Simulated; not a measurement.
# CoPt2Re, PBE0: a self-consistent calculation at fixed positions

Program: an electronic-structure code (development build), plane waves with its own PAW datasets. The cell is a known structure type with other elements put in, then strained and with its atoms displaced. It was generated, and needn't be a real material.

## Input

Lengths are in Å, energies in eV and positions fractional. Keys for the starting density, mixing and convergence are left out.

```yaml
crystal:
  lattice:
    - [3.879975, 0.015781, 0.025826]
    - [0.015781, 3.918892, -0.032769]
    - [0.025333, -0.032143, 3.818237]
  atoms:
    - { symbol: Co, position: [0.491324, 0.498784, 0.044461], spin: 3.0 }
    - { symbol: Pt, position: [0.979811, 0.491799, 0.53221] }
    - { symbol: Pt, position: [0.518054, 0.992139, 0.502403] }
    - { symbol: Re, position: [0.007956, 0.010807, 0.998764], spin: 2.0 }
kpoints:
  mp_grid: { grid: [5, 5, 5], shift: [0, 0, 0] }
magnetization:
  spin_polarized: true
scf:
  occupations: { method: fermi_dirac }
hamiltonian:
  pseudopotentials: { kind: paw }
  xc: pbe0
basis:
  ecutwfc: 420
```

## Result

- Free energy: -41035.4500 eV per cell, -10258.8625 eV per atom (its zero depends on the PAW datasets)
- Energy extrapolated to zero smearing: -41035.4419 eV per cell
- Valence electrons: 68
- k-points at the start of the run: 63
- Spin: collinear
- Total spin moment of the cell: about 4.7 μB

Electrons near each atom are the smooth valence density's integral over a sphere (radii in Å: Co 1.39, Pt 1.40, Re 1.40). The spheres may overlap, only waves up to 11 Å⁻¹ are summed, and the values aren't ionic charges. The spin moments are the program's own, from other spheres that don't overlap.

| Atom | Electrons | Spin moment, μB |
|---|---|---|
| Co 1 | 16.60 | 2.44 |
| Pt 2 | 17.29 | 0.32 |
| Pt 3 | 17.27 | 0.33 |
| Re 4 | 13.61 | 1.56 |

Long-wave Fourier components of the smooth valence density, as its integral over the cell times exp(-iG·r), in electrons:

| h k l | d, Å | Re | Im |
|---|---|---|---|
| 0 1 0 | 3.918 | -3.72 | -0.84 |
| 1 0 0 | 3.880 | -3.73 | 1.88 |
| 0 0 1 | 3.818 | -2.29 | -0.94 |
| 1 1 0 | 2.768 | -0.50 | -1.27 |
| 0 1 -1 | 2.758 | -4.35 | -2.08 |
| 1 -1 0 | 2.746 | -0.42 | 1.57 |
| 1 0 1 | 2.740 | -4.29 | 1.85 |
| 0 1 1 | 2.712 | -4.24 | 0.93 |
| 1 0 -1 | 2.703 | -3.45 | -8.43 |
| 1 -1 1 | 2.252 | 30.9 | -4.60 |
| 1 1 -1 | 2.244 | 30.0 | 5.26 |
| 1 1 1 | 2.239 | 30.8 | -3.64 |
| 1 -1 -1 | 2.207 | 29.6 | 4.30 |
| 0 2 0 | 1.959 | 25.9 | 0.80 |

This state isn't known to be the ground state.
